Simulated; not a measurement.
# Lu2O6B2, r2SCAN: a self-consistent calculation at fixed positions

Program: an electronic-structure code (development build), plane waves with its own PAW datasets. The cell is disordered. It was generated, and needn't be a real material.

## Input

Lengths are in Å, energies in eV and positions fractional. Keys for the starting density, mixing and convergence are left out.

```yaml
crystal:
  lattice:
    - [4.470001, -0.269144, -0.11451]
    - [0.356133, 4.769065, -0.315188]
    - [1.049524, -0.134992, 5.466111]
  atoms:
    - { symbol: Lu, position: [0.88922, 0.173855, 0.380647] }
    - { symbol: Lu, position: [0.546017, 0.960623, 0.913608] }
    - { symbol: O, position: [0.906479, 0.593019, 0.131064] }
    - { symbol: O, position: [0.562691, 0.519114, 0.656003] }
    - { symbol: O, position: [0.387904, 0.015053, 0.372589] }
    - { symbol: O, position: [0.040867, 0.195697, 0.92413] }
    - { symbol: O, position: [0.416826, 0.361127, 0.234846] }
    - { symbol: O, position: [0.821824, 0.46573, 0.849882] }
    - { symbol: B, position: [0.569724, 0.679843, 0.365558] }
    - { symbol: B, position: [0.178068, 0.796018, 0.601425] }
kpoints:
  mp_grid: { grid: [4, 4, 4], shift: [0.0, 0.0, 0.0] }
magnetization:
  spin_polarized: false
scf:
  occupations: { method: tetrahedron }
  lower_state_search: "off"
hamiltonian:
  pseudopotentials: { kind: paw }
  xc: r2scan
basis:
  ecutwfc: 500
```

## Result

- Free energy: -33201.0308 eV per cell, -3320.1031 eV per atom (its zero depends on the PAW datasets)
- Valence electrons: 92
- k-points at the start of the run: 36
- Spin: not polarised

Electrons near each atom are the smooth valence density's integral over a sphere (radii in Å: Lu 1.40, O 0.95, B 1.15). The spheres may overlap, only waves up to 11 Å⁻¹ are summed, and the values aren't ionic charges.

| Atom | Electrons |
|---|---|
| Lu 1 | 22.75 |
| Lu 2 | 22.63 |
| O 3 | 5.50 |
| O 4 | 5.56 |
| O 5 | 5.66 |
| O 6 | 5.52 |
| O 7 | 5.60 |
| O 8 | 5.46 |
| B 9 | 2.68 |
| B 10 | 2.34 |

Long-wave Fourier components of the smooth valence density, as the integral over the cell of the density times exp(-iG·r), in electrons:

| h k l | d, Å | Re | Im |
|---|---|---|---|
| 0 0 1 | 5.475 | 4.91 | -5.87 |
| 0 1 0 | 4.777 | 18.2 | -16.8 |
| 1 0 0 | 4.417 | -6.28 | 20.0 |
| 1 0 1 | 3.756 | -13.3 | -13.2 |
| 0 1 -1 | 3.748 | 18.0 | 10.8 |
| 0 1 1 | 3.467 | -8.98 | 10.5 |
| 1 1 0 | 3.291 | -4.11 | -16.4 |
| 1 -1 0 | 3.197 | -15.1 | 16.1 |
| 1 0 -1 | 3.188 | -11.8 | 13.4 |
| 1 -1 1 | 2.996 | -6.84 | -7.64 |
| 1 1 1 | 2.912 | -25.5 | -8.09 |
| 0 0 2 | 2.737 | 3.76 | 33.1 |
| 1 1 -1 | 2.737 | -31.9 | 13.7 |
| 1 -1 -1 | 2.574 | -12.0 | 0.70 |

This state isn't known to be the ground state.
